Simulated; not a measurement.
# Ga2Mo6, a composed functional: a self-consistent calculation at fixed positions

Program: an electronic-structure code (development build), plane waves with its own PAW datasets. The cell matches entry 4003977 of the Crystallography Open Database, at 0.990 times its volume per atom.

## Input

Lengths are in Å, energies in eV and positions fractional. Keys for the starting density, mixing and convergence are left out.

```yaml
crystal:
  lattice:
    - [4.92219692, 0.0, 0.0]
    - [0.0, 4.92219692, 0.0]
    - [0.0, 0.0, 4.92219692]
  atoms:
    - { symbol: Ga, position: [0.0, 0.0, 0.0] }
    - { symbol: Ga, position: [0.5, 0.5, 0.5] }
    - { symbol: Mo, position: [0.25, 0.0, 0.5] }
    - { symbol: Mo, position: [0.5, 0.75, 0.0] }
    - { symbol: Mo, position: [0.75, 0.0, 0.5] }
    - { symbol: Mo, position: [0.5, 0.25, 0.0] }
    - { symbol: Mo, position: [0.0, 0.5, 0.75] }
    - { symbol: Mo, position: [0.0, 0.5, 0.25] }
kpoints:
  mp_grid: { grid: [4, 4, 4], shift: [0.0, 0.0, 0.0] }
magnetization:
  spin_polarized: false
scf:
  occupations: { method: cold, width: 0.0154 }
  lower_state_search: "off"
hamiltonian:
  pseudopotentials: { kind: paw }
  xc: { exchange: b88, correlation: none }
basis:
  ecutwfc: 420
```

## Result

- Free energy: -36971.0596 eV per cell, -4621.3824 eV per atom (its zero depends on the PAW datasets)
- Energy extrapolated to zero smearing: -36971.0592 eV per cell
- Valence electrons: 110
- k-points at the start of the run: 10
- Spin: not polarised

Electrons near each atom are the smooth valence density's integral over a sphere (radii in Å: Ga 1.40, Mo 1.40). The spheres may overlap, only waves up to 11 Å⁻¹ are summed, and the values aren't ionic charges.

| Atom | Electrons |
|---|---|
| Ga 1 | 12.69 |
| Ga 2 | 12.69 |
| Mo 3 | 12.94 |
| Mo 4 | 12.94 |
| Mo 5 | 12.94 |
| Mo 6 | 12.94 |
| Mo 7 | 12.94 |
| Mo 8 | 12.94 |

Long-wave Fourier components of the smooth valence density, as its integral over the cell times exp(-iG·r), in electrons:

| h k l | d, Å | Re | Im |
|---|---|---|---|
| 0 1 1 | 3.481 | 1.85 | 0.00 |
| 0 1 -1 | 3.481 | 1.85 | 0.00 |
| 1 0 1 | 3.481 | 1.85 | 0.00 |
| 1 0 -1 | 3.481 | 1.85 | 0.00 |
| 1 1 0 | 3.481 | 1.85 | 0.00 |
| 1 -1 0 | 3.481 | 1.85 | 0.00 |
| 0 0 2 | 2.461 | 28.3 | 0.00 |
| 0 2 0 | 2.461 | 28.3 | 0.00 |
| 2 0 0 | 2.461 | 28.3 | 0.00 |
| 0 1 2 | 2.201 | 20.4 | 0.00 |
| 0 1 -2 | 2.201 | 20.4 | 0.00 |
| 0 2 1 | 2.201 | -20.4 | 0.00 |
| 0 2 -1 | 2.201 | -20.4 | 0.00 |
| 1 0 2 | 2.201 | -20.4 | 0.00 |

This state isn't known to be the ground state.
